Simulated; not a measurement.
# Se6CdRb2Na, B3LYP5: a self-consistent calculation at fixed positions

Program: an electronic-structure code (development build), plane waves with its own PAW datasets. The cell is a known structure type with other elements put in, then strained and with its atoms displaced. It was generated, and needn't be a real material.

## Input

Lengths are in Å, energies in eV and positions fractional. Keys for the starting density, mixing and convergence are left out.

```yaml
crystal:
  lattice:
    - [0.012357, 6.792253, 0.012445]
    - [6.769386, 0.012357, -0.000176]
    - [3.391, 3.393194, -4.958968]
  atoms:
    - { symbol: Se, position: [0.238888, 0.234249, 0.546819] }
    - { symbol: Se, position: [0.748736, 0.782231, 0.464077] }
    - { symbol: Cd, position: [0.018443, 0.000663, 0.973923] }
    - { symbol: Rb, position: [0.761167, 0.230943, 0.484211] }
    - { symbol: Rb, position: [0.205733, 0.760394, 0.511882] }
    - { symbol: Se, position: [0.235064, 0.236674, 0.98284] }
    - { symbol: Se, position: [0.254448, 0.765941, 0.032271] }
    - { symbol: Se, position: [0.756682, 0.771052, 0.002242] }
    - { symbol: Se, position: [0.808313, 0.216475, 0.975479] }
    - { symbol: Na, position: [0.523631, 0.521645, 0.986827] }
kpoints:
  mp_grid: { grid: [2, 2, 2], shift: [0, 0, 0] }
magnetization:
  spin_polarized: false
scf:
  occupations: { method: fermi_dirac }
hamiltonian:
  pseudopotentials: { kind: paw }
  xc: b3lyp5
basis:
  ecutwfc: 420
```

## Result

The hybrid ran on the mesh above. Its free energy and density were then corrected to a 3×3×4 mesh, by adding the change that a BLYP run showed between the two meshes.

- Free energy: -49146.2460 eV per cell, -4914.6246 eV per atom (its zero depends on the PAW datasets)
- Valence electrons: 143
- k-points at the start of the run: 8
- Spin: not polarised

Electrons near each atom are the smooth valence density's integral over a sphere (radii in Å: Se 1.40, Cd 1.40, Rb 1.40, Na 1.40). The spheres may overlap, only waves up to 11 Å⁻¹ are summed, and the values aren't ionic charges.

| Atom | Electrons |
|---|---|
| Se 1 | 15.32 |
| Se 2 | 15.02 |
| Cd 3 | 20.47 |
| Rb 4 | 7.50 |
| Rb 5 | 7.52 |
| Se 6 | 15.15 |
| Se 7 | 15.14 |
| Se 8 | 15.22 |
| Se 9 | 15.49 |
| Na 10 | 8.67 |

Long-wave Fourier components of the smooth valence density, as its integral over the cell times exp(-iG·r), in electrons:

| h k l | d, Å | Re | Im |
|---|---|---|---|
| 1 0 0 | 5.616 | 19.3 | -1.44 |
| 1 0 1 | 5.597 | 18.0 | 1.53 |
| 0 1 1 | 5.593 | 23.8 | 3.34 |
| 0 1 0 | 5.593 | 22.4 | 1.12 |
| 0 0 1 | 4.965 | 39.1 | 4.78 |
| 1 1 1 | 4.803 | 38.6 | -9.63 |
| 1 -1 0 | 4.786 | 40.9 | 7.33 |
| 1 1 0 | 3.457 | 7.58 | -5.53 |
| 1 -1 -1 | 3.450 | 10.1 | -2.20 |
| 1 1 2 | 3.448 | 7.76 | -0.88 |
| 1 -1 1 | 3.441 | 10.0 | 9.55 |
| 2 0 1 | 3.396 | 9.06 | 7.73 |
| 0 2 1 | 3.385 | 10.1 | -3.43 |
| 1 0 -1 | 2.980 | 5.45 | -3.98 |

This state isn't known to be the ground state.
